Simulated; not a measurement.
# HgSnCu2Se4, r2SCAN: a self-consistent calculation at fixed positions

Program: an electronic-structure code (development build), plane waves with its own PAW datasets. The cell is a known structure type with other elements put in, at an estimated volume. It was generated, and needn't be a real material.

## Input

Lengths are in Å, energies in eV and positions fractional. Keys for the starting density, mixing and convergence are left out.

```yaml
crystal:
  lattice:
    - [0.0, 5.77128, 0.0]
    - [5.77128, 0.0, 0.0]
    - [2.88564, 2.88564, -5.616339]
  atoms:
    - { symbol: Hg, position: [0.0, 0.0, 0.0] }
    - { symbol: Sn, position: [0.5, 0.5, 0.0] }
    - { symbol: Cu, position: [0.25, 0.75, 0.5] }
    - { symbol: Cu, position: [0.75, 0.25, 0.5] }
    - { symbol: Se, position: [0.60342, 0.60342, 0.27356] }
    - { symbol: Se, position: [0.39658, 0.87698, 0.72644] }
    - { symbol: Se, position: [0.12302, 0.12302, 0.27356] }
    - { symbol: Se, position: [0.87698, 0.39658, 0.72644] }
kpoints:
  mp_grid: { grid: [4, 4, 3], shift: [0.0, 0.0, 0.5] }
magnetization:
  spin_polarized: false
scf:
  occupations: { method: fermi_dirac, width: 0.0734 }
  lower_state_search: "off"
hamiltonian:
  pseudopotentials: { kind: paw }
  xc: r2scan
basis:
  ecutwfc: 500
```

## Result

- Free energy: -55043.8931 eV per cell, -6880.4866 eV per atom (its zero depends on the PAW datasets)
- Energy extrapolated to zero smearing: -55043.8926 eV per cell
- Valence electrons: 136
- k-points at the start of the run: 17
- Spin: not polarised

Electrons near each atom are the smooth valence density's integral over a sphere (radii in Å: Hg 1.40, Sn 1.40, Cu 1.40, Se 1.40). The spheres may overlap, only waves up to 11 Å⁻¹ are summed, and the values aren't ionic charges.

| Atom | Electrons |
|---|---|
| Hg 1 | 18.64 |
| Sn 2 | 12.39 |
| Cu 3 | 18.64 |
| Cu 4 | 18.64 |
| Se 5 | 15.20 |
| Se 6 | 15.20 |
| Se 7 | 15.20 |
| Se 8 | 15.20 |

Long-wave Fourier components of the smooth valence density, as its integral over the cell times exp(-iG·r), in electrons:

| h k l | d, Å | Re | Im |
|---|---|---|---|
| 0 0 1 | 5.616 | -14.5 | 0.00 |
| 0 1 0 | 5.133 | 3.37 | 0.00 |
| 0 1 1 | 5.133 | 3.37 | 0.00 |
| 1 0 0 | 5.133 | 3.37 | 0.00 |
| 1 0 1 | 5.133 | 3.37 | 0.00 |
| 1 1 1 | 4.081 | -7.25 | 0.00 |
| 1 -1 0 | 4.081 | -7.25 | 0.00 |
| 1 1 0 | 3.301 | 52.5 | -45.5 |
| 1 1 2 | 3.301 | 52.5 | 45.5 |
| 1 -1 1 | 3.301 | 52.5 | -45.5 |
| 1 -1 -1 | 3.301 | 52.5 | 45.5 |
| 0 1 2 | 3.141 | 6.96 | 0.00 |
| 0 1 -1 | 3.141 | 6.96 | 0.00 |
| 1 0 2 | 3.141 | 6.96 | 0.00 |

This state isn't known to be the ground state.
